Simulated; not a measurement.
# O2, LDA: a self-consistent calculation at fixed positions

Program: an electronic-structure code (development build), plane waves with its own PAW datasets. The system is an isolated atom, molecule or cluster in a periodic box.

## Input

Lengths are in Å, energies in eV and positions fractional. Keys for the starting density, mixing and convergence are left out.

```yaml
crystal:
  lattice:
    - [12.13298, 0.0, 0.0]
    - [0.0, 11.798398, 0.0]
    - [0.0, 0.0, 12.098746]
  atoms:
    - { symbol: O, position: [0.757231, 0.443805, 0.090779] }
    - { symbol: O, position: [0.772512, 0.357125, 0.198796] }
kpoints:
  mp_grid: { grid: [1, 1, 1], shift: [0.0, 0.0, 0.0] }
magnetization:
  spin_polarized: false
scf:
  occupations: { method: fermi_dirac }
  lower_state_search: "off"
hamiltonian:
  pseudopotentials: { kind: paw }
  xc: lda
basis:
  ecutwfc: 420
```

## Result

- Free energy: -1100.6319 eV per cell, -550.3160 eV per atom (its zero depends on the PAW datasets)
- Energy extrapolated to zero smearing: -1100.4933 eV per cell
- Valence electrons: 12
- k-points at the start of the run: 1
- Spin: not polarised

Electrons near each atom are the smooth valence density's integral over a sphere (radii in Å: O 0.95). The spheres may overlap, only waves up to 11 Å⁻¹ are summed, and the values aren't ionic charges.

| Atom | Electrons |
|---|---|
| O 1 | 5.11 |
| O 2 | 5.11 |

Long-wave Fourier components of the smooth valence density, as its integral over the cell times exp(-iG·r), in electrons:

| h k l | d, Å | Re | Im |
|---|---|---|---|
| 1 0 0 | 12.133 | 1.09 | 11.6 |
| 0 0 1 | 12.099 | 6.79 | -8.73 |
| 0 1 0 | 11.798 | -9.13 | -6.60 |
| 1 0 1 | 8.567 | 8.94 | 5.70 |
| 1 0 -1 | 8.567 | -7.98 | 7.50 |
| 1 1 0 | 8.459 | 5.64 | -9.59 |
| 1 -1 0 | 8.459 | -7.14 | -8.16 |
| 0 1 1 | 8.447 | -10.9 | 3.19 |
| 0 1 -1 | 8.447 | -0.34 | -9.38 |
| 1 1 1 | 6.932 | -4.08 | -10.3 |
| 1 1 -1 | 6.932 | 9.37 | -1.22 |
| 1 -1 1 | 6.932 | -8.83 | 0.51 |
| 1 -1 -1 | 6.932 | 2.11 | -10.9 |
| 2 0 0 | 6.066 | -10.7 | 2.01 |

This state isn't known to be the ground state.
